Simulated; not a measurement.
# Fe2Dy4S8, PBE: a self-consistent calculation at fixed positions

Program: an electronic-structure code (development build), plane waves with its own PAW datasets. The cell is a known structure type with other elements put in, then strained and with its atoms displaced. It was generated, and needn't be a real material.

## Input

Lengths are in Å, energies in eV and positions fractional. Keys for the starting density, mixing and convergence are left out.

```yaml
crystal:
  lattice:
    - [0.140513, 5.374534, 5.185263]
    - [5.639373, -0.033381, 5.359157]
    - [5.714365, 5.623421, -0.108374]
  atoms:
    - { symbol: Fe, position: [0.994191, 0.984804, 0.025954] }
    - { symbol: Fe, position: [0.266519, 0.239878, 0.245646] }
    - { symbol: Dy, position: [0.629822, 0.624394, 0.612818] }
    - { symbol: Dy, position: [0.118799, 0.607937, 0.625713] }
    - { symbol: Dy, position: [0.628917, 0.643987, 0.111428] }
    - { symbol: Dy, position: [0.642313, 0.110479, 0.621086] }
    - { symbol: S, position: [0.394978, 0.378802, 0.338011] }
    - { symbol: S, position: [0.414038, 0.856286, 0.886369] }
    - { symbol: S, position: [0.357764, 0.382736, 0.864719] }
    - { symbol: S, position: [0.87889, 0.386358, 0.86296] }
    - { symbol: S, position: [0.851034, 0.368439, 0.39728] }
    - { symbol: S, position: [0.890654, 0.852206, 0.875704] }
    - { symbol: S, position: [0.382993, 0.883091, 0.372715] }
    - { symbol: S, position: [0.864461, 0.879784, 0.382754] }
kpoints:
  mp_grid: { grid: [3, 3, 3], shift: [0.0, 0.0, 0.5] }
magnetization:
  spin_polarized: false
scf:
  occupations: { method: fermi_dirac }
  lower_state_search: "off"
hamiltonian:
  pseudopotentials: { kind: paw }
  xc: pbe
basis:
  ecutwfc: 420
```

## Result

- Free energy: -58599.3313 eV per cell, -4185.6665 eV per atom (its zero depends on the PAW datasets)
- Energy extrapolated to zero smearing: -58597.7623 eV per cell
- Valence electrons: 160
- k-points at the start of the run: 14
- Spin: not polarised

Electrons near each atom are the smooth valence density's integral over a sphere (radii in Å: Fe 1.40, Dy 1.40, S 1.32). The spheres may overlap, only waves up to 11 Å⁻¹ are summed, and the values aren't ionic charges.

| Atom | Electrons |
|---|---|
| Fe 1 | 15.17 |
| Fe 2 | 15.36 |
| Dy 3 | 17.95 |
| Dy 4 | 18.00 |
| Dy 5 | 18.06 |
| Dy 6 | 17.99 |
| S 7 | 5.34 |
| S 8 | 5.44 |
| S 9 | 5.32 |
| S 10 | 5.38 |
| S 11 | 5.40 |
| S 12 | 5.39 |
| S 13 | 5.36 |
| S 14 | 5.44 |

Long-wave Fourier components of the smooth valence density, as its integral over the cell times exp(-iG·r), in electrons:

| h k l | d, Å | Re | Im |
|---|---|---|---|
| 0 0 1 | 6.491 | -10.1 | 7.96 |
| 0 1 0 | 6.382 | -9.11 | 13.7 |
| 1 1 1 | 6.316 | -10.4 | -12.0 |
| 1 0 0 | 6.109 | -10.4 | 14.7 |
| 0 1 1 | 5.603 | -0.15 | -2.38 |
| 1 0 1 | 5.507 | -2.99 | -0.41 |
| 1 1 0 | 5.321 | -5.73 | 2.49 |
| 1 1 2 | 4.007 | 25.6 | -5.45 |
| 0 1 -1 | 3.931 | 25.2 | 8.61 |
| 1 2 1 | 3.885 | 25.0 | 0.36 |
| 1 -1 0 | 3.853 | 25.5 | 2.36 |
| 1 0 -1 | 3.833 | 24.8 | -4.99 |
| 2 1 1 | 3.730 | 25.5 | -5.44 |
| 0 1 2 | 3.398 | 28.7 | 31.3 |

This state isn't known to be the ground state.
